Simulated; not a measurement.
# Al4Cu2Mg2, PBE: a self-consistent calculation at fixed positions

Program: an electronic-structure code (development build), plane waves with its own PAW datasets. The cell is strained, with displaced atoms. It was generated, and needn't be a real material.

## Input

Lengths are in Å, energies in eV and positions fractional. Keys for the starting density, mixing and convergence are left out.

```yaml
crystal:
  lattice:
    - [4.016862, -0.008436, -0.022971]
    - [2.018172, -4.640477, -0.056635]
    - [0.040791, -0.069432, -7.161178]
  atoms:
    - { symbol: Al, position: [0.368091, 0.280951, 0.958202] }
    - { symbol: Al, position: [0.639958, 0.702044, 0.466292] }
    - { symbol: Al, position: [0.698823, 0.72041, 0.05678] }
    - { symbol: Al, position: [0.376274, 0.256985, 0.574845] }
    - { symbol: Cu, position: [0.752072, 0.471155, 0.741111] }
    - { symbol: Cu, position: [0.227826, 0.570996, 0.239826] }
    - { symbol: Mg, position: [0.062437, 0.858004, 0.742703] }
    - { symbol: Mg, position: [0.926185, 0.14727, 0.235766] }
kpoints:
  mp_grid: { grid: [5, 4, 3], shift: [0.0, 0.5, 0.0] }
magnetization:
  spin_polarized: false
scf:
  occupations: { method: fermi_dirac, width: 0.0516 }
  lower_state_search: "off"
hamiltonian:
  pseudopotentials: { kind: paw }
  xc: pbe
basis:
  ecutwfc: 420
```

## Result

- Free energy: -19248.7491 eV per cell, -2406.0936 eV per atom (its zero depends on the PAW datasets)
- Energy extrapolated to zero smearing: -19248.7380 eV per cell
- Valence electrons: 70
- k-points at the start of the run: 30
- Spin: not polarised

Electrons near each atom are the smooth valence density's integral over a sphere (radii in Å: Al 1.40, Cu 1.40, Mg 1.40). The spheres may overlap, only waves up to 11 Å⁻¹ are summed, and the values aren't ionic charges.

| Atom | Electrons |
|---|---|
| Al 1 | 2.18 |
| Al 2 | 2.23 |
| Al 3 | 2.20 |
| Al 4 | 2.12 |
| Cu 5 | 18.88 |
| Cu 6 | 18.77 |
| Mg 7 | 9.01 |
| Mg 8 | 8.96 |

Long-wave Fourier components of the smooth valence density, as the integral over the cell of the density times exp(-iG·r), in electrons:

| h k l | d, Å | Re | Im |
|---|---|---|---|
| 0 0 1 | 7.160 | 0.63 | 0.39 |
| 0 1 0 | 4.636 | -22.6 | 4.02 |
| 0 1 1 | 3.926 | -1.02 | -1.38 |
| 0 1 -1 | 3.857 | 1.30 | 0.71 |
| 1 1 0 | 3.691 | 18.4 | -0.01 |
| 1 0 0 | 3.680 | 14.0 | 0.95 |
| 0 0 2 | 3.580 | -43.3 | -6.40 |
| 1 1 1 | 3.305 | 22.2 | -0.48 |
| 1 0 1 | 3.277 | -22.6 | -3.23 |
| 1 0 -1 | 3.269 | 23.9 | 0.51 |
| 1 1 -1 | 3.257 | -21.6 | 3.84 |
| 0 1 2 | 2.860 | 18.0 | -1.32 |
| 0 1 -2 | 2.807 | 17.8 | -5.44 |
| 1 1 2 | 2.593 | -18.3 | -2.04 |

This state isn't known to be the ground state.
